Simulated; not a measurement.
# Sn4Zn4Ba2, a composed functional: a self-consistent calculation at fixed positions

Program: an electronic-structure code (development build), plane waves with its own PAW datasets. The cell matches entry 7222661 of the Crystallography Open Database, at 1.044 times its volume per atom.

## Input

Lengths are in Å, energies in eV and positions fractional. Keys for the starting density, mixing and convergence are left out.

```yaml
crystal:
  lattice:
    - [4.758298, 0.0, 0.0]
    - [0.0, 4.758298, 0.0]
    - [0.0, 0.0, 11.494993]
  atoms:
    - { symbol: Sn, position: [0.0, 0.5, 0.866] }
    - { symbol: Sn, position: [0.5, 0.0, 0.134] }
    - { symbol: Zn, position: [0.0, 0.5, 0.614] }
    - { symbol: Zn, position: [0.5, 0.0, 0.386] }
    - { symbol: Ba, position: [0.0, 0.5, 0.248] }
    - { symbol: Ba, position: [0.5, 0.0, 0.752] }
    - { symbol: Sn, position: [0.0, 0.0, 0.5] }
    - { symbol: Sn, position: [0.5, 0.5, 0.5] }
    - { symbol: Zn, position: [0.0, 0.0, 0.0] }
    - { symbol: Zn, position: [0.5, 0.5, 0.0] }
kpoints:
  mp_grid: { grid: [4, 4, 2], shift: [0.0, 0.0, 0.5] }
magnetization:
  spin_polarized: false
scf:
  occupations: { method: fermi_dirac }
  lower_state_search: "off"
hamiltonian:
  pseudopotentials: { kind: paw }
  xc: { exchange: { rpbe: 0.26, b88: 0.74 }, correlation: lda }
basis:
  ecutwfc: 420
```

## Result

- Free energy: -49905.7864 eV per cell, -4990.5786 eV per atom (its zero depends on the PAW datasets)
- Energy extrapolated to zero smearing: -49905.7433 eV per cell
- Valence electrons: 124
- k-points at the start of the run: 6
- Spin: not polarised

Electrons near each atom are the smooth valence density's integral over a sphere (radii in Å: Sn 1.40, Zn 1.40, Ba 1.40). The spheres may overlap, only waves up to 11 Å⁻¹ are summed, and the values aren't ionic charges.

| Atom | Electrons |
|---|---|
| Sn 1 | 12.34 |
| Sn 2 | 12.34 |
| Zn 3 | 11.35 |
| Zn 4 | 11.35 |
| Ba 5 | 7.43 |
| Ba 6 | 7.43 |
| Sn 7 | 12.41 |
| Sn 8 | 12.41 |
| Zn 9 | 11.15 |
| Zn 10 | 11.15 |

Long-wave Fourier components of the smooth valence density, as its integral over the cell times exp(-iG·r), in electrons:

| h k l | d, Å | Re | Im |
|---|---|---|---|
| 0 0 1 | 11.495 | -2.96 | 0.00 |
| 0 0 2 | 5.747 | 31.1 | 0.00 |
| 0 1 1 | 4.396 | 0.00 | -17.6 |
| 0 1 -1 | 4.396 | 0.00 | 17.6 |
| 1 0 1 | 4.396 | 0.00 | 17.6 |
| 1 0 -1 | 4.396 | 0.00 | -17.6 |
| 0 0 3 | 3.832 | -6.67 | 0.00 |
| 0 1 2 | 3.665 | 0.00 | -0.30 |
| 0 1 -2 | 3.665 | 0.00 | 0.30 |
| 1 0 2 | 3.665 | 0.00 | 0.30 |
| 1 0 -2 | 3.665 | 0.00 | -0.30 |
| 1 1 0 | 3.365 | -8.13 | 0.00 |
| 1 -1 0 | 3.365 | -8.13 | 0.00 |
| 1 1 1 | 3.229 | 1.74 | 0.00 |

This state isn't known to be the ground state.
